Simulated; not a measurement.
# S2K2Ti2, PBE0: a self-consistent calculation at fixed positions

Program: an electronic-structure code (development build), plane waves with its own PAW datasets. The cell is a known structure type with other elements put in, at an estimated volume. It was generated, and needn't be a real material.

## Input

Lengths are in Å, energies in eV and positions fractional. Keys for the starting density, mixing and convergence are left out.

```yaml
crystal:
  lattice:
    - [4.11155806, 0.0, 0.0]
    - [-2.05577853, 3.56071772, 0.0]
    - [0.0, 0.0, 9.38379557]
  atoms:
    - { symbol: S, position: [0.3333, 0.6667, 0.25], spin: 0.0 }
    - { symbol: S, position: [0.6666, 0.3333, 0.75], spin: 0.0 }
    - { symbol: K, position: [0.0, 0.0, 0.0], spin: 0.0 }
    - { symbol: K, position: [0.0, 0.0, 0.5], spin: 0.0 }
    - { symbol: Ti, position: [0.3333, 0.6667, 0.75], spin: 1.0 }
    - { symbol: Ti, position: [0.6666, 0.3333, 0.25], spin: -1.0 }
kpoints:
  mp_grid: { grid: [5, 5, 2], shift: [0, 0, 0] }
magnetization:
  spin_polarized: true
scf:
  occupations: { method: fermi_dirac, width: 0.0614 }
hamiltonian:
  pseudopotentials: { kind: paw }
  xc: pbe0
basis:
  ecutwfc: 420
```

## Result

- Free energy: -9884.4417 eV per cell, -1647.4069 eV per atom (its zero depends on the PAW datasets)
- Energy extrapolated to zero smearing: -9884.4416 eV per cell
- Valence electrons: 54
- k-points at the start of the run: 26
- Spin: collinear
- Total spin moment of the cell: about 0.0 μB

Electrons near each atom are the smooth valence density's integral over a sphere (radii in Å: S 1.32, K 1.40, Ti 1.40). The spheres may overlap, only waves up to 11 Å⁻¹ are summed, and the values aren't ionic charges. The spin moments are the program's own, from other spheres that don't overlap.

| Atom | Electrons | Spin moment, μB |
|---|---|---|
| S 1 | 5.57 | 0.05 |
| S 2 | 5.57 | -0.05 |
| K 3 | 7.91 | 0.00 |
| K 4 | 7.91 | 0.00 |
| Ti 5 | 11.08 | 1.61 |
| Ti 6 | 11.08 | -1.61 |

Long-wave Fourier components of the smooth valence density, as its integral over the cell times exp(-iG·r), in electrons:

| h k l | d, Å | Re | Im |
|---|---|---|---|
| 0 0 2 | 4.692 | -14.2 | 0.00 |
| 0 1 0 | 3.561 | -0.27 | 0.00 |
| 1 0 0 | 3.561 | -0.27 | 0.00 |
| 1 -1 0 | 3.561 | -0.27 | 0.00 |
| 0 1 1 | 3.329 | -8.32 | 0.00 |
| 0 1 -1 | 3.329 | 8.32 | 0.00 |
| 1 0 1 | 3.329 | 8.27 | 0.00 |
| 1 0 -1 | 3.329 | -8.39 | 0.00 |
| 1 -1 1 | 3.329 | -8.31 | 0.00 |
| 1 -1 -1 | 3.329 | 8.32 | 0.00 |
| 0 0 3 | 3.128 | 0.06 | 0.00 |
| 0 1 2 | 2.836 | 19.0 | 0.00 |
| 0 1 -2 | 2.836 | 19.1 | 0.00 |
| 1 0 2 | 2.836 | 19.0 | 0.00 |

This state isn't known to be the ground state. A hybrid can settle in a wrong state on a partly filled d or f shell, so these values are doubtful.
